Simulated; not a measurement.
# Cu2C4Rb2, PBE: a self-consistent calculation at fixed positions

Program: an electronic-structure code (development build), plane waves with its own PAW datasets. The cell is disordered. It was generated, and needn't be a real material.

## Input

Lengths are in Å, energies in eV and positions fractional. Keys for the starting density, mixing and convergence are left out.

```yaml
crystal:
  lattice:
    - [7.19791, 0.617461, 1.583938]
    - [-0.422002, 5.394695, -3.23774]
    - [0.777042, 1.614451, 5.136981]
  atoms:
    - { symbol: Cu, position: [0.418191, 0.905639, 0.712181] }
    - { symbol: Cu, position: [0.168368, 0.335006, 0.677752] }
    - { symbol: C, position: [0.656727, 0.21582, 0.670486] }
    - { symbol: C, position: [0.832555, 0.78033, 0.895193] }
    - { symbol: C, position: [0.778211, 0.941489, 0.330859] }
    - { symbol: C, position: [0.879524, 0.071272, 0.736538] }
    - { symbol: Rb, position: [0.150278, 0.707485, 0.289287] }
    - { symbol: Rb, position: [0.640733, 0.431363, 0.240847] }
kpoints:
  mp_grid: { grid: [3, 3, 4], shift: [0.0, 0.0, 0.5] }
magnetization:
  spin_polarized: false
scf:
  occupations: { method: fermi_dirac }
  lower_state_search: "off"
hamiltonian:
  pseudopotentials: { kind: paw }
  xc: pbe
basis:
  ecutwfc: 420
```

## Result

- Free energy: -20767.9894 eV per cell, -2595.9987 eV per atom (its zero depends on the PAW datasets)
- Energy extrapolated to zero smearing: -20767.9158 eV per cell
- Valence electrons: 72
- k-points at the start of the run: 18
- Spin: not polarised

Electrons near each atom are the smooth valence density's integral over a sphere (radii in Å: Cu 1.40, C 1.06, Rb 1.40). The spheres may overlap, only waves up to 11 Å⁻¹ are summed, and the values aren't ionic charges.

| Atom | Electrons |
|---|---|
| Cu 1 | 17.96 |
| Cu 2 | 17.98 |
| C 3 | 3.06 |
| C 4 | 3.00 |
| C 5 | 3.03 |
| C 6 | 3.06 |
| Rb 7 | 7.44 |
| Rb 8 | 7.46 |

Long-wave Fourier components of the smooth valence density, as its integral over the cell times exp(-iG·r), in electrons:

| h k l | d, Å | Re | Im |
|---|---|---|---|
| 1 0 0 | 6.882 | -4.08 | -12.4 |
| 0 1 0 | 6.120 | 5.13 | -1.70 |
| 0 0 1 | 4.940 | -13.5 | 24.6 |
| 1 0 1 | 4.920 | 18.3 | 4.07 |
| 1 -1 0 | 4.613 | -9.69 | 11.1 |
| 1 1 0 | 4.534 | -12.6 | -4.20 |
| 1 -1 1 | 4.356 | -16.4 | -13.9 |
| 0 1 -1 | 4.336 | -10.9 | -7.79 |
| 0 1 1 | 3.489 | 7.99 | 17.3 |
| 1 0 -1 | 3.474 | -16.4 | 13.2 |
| 1 1 1 | 3.465 | 19.0 | -23.5 |
| 2 0 1 | 3.453 | -8.80 | 9.33 |
| 2 0 0 | 3.441 | -6.91 | -6.34 |
| 2 -1 1 | 3.254 | -7.83 | 30.3 |

This state isn't known to be the ground state.
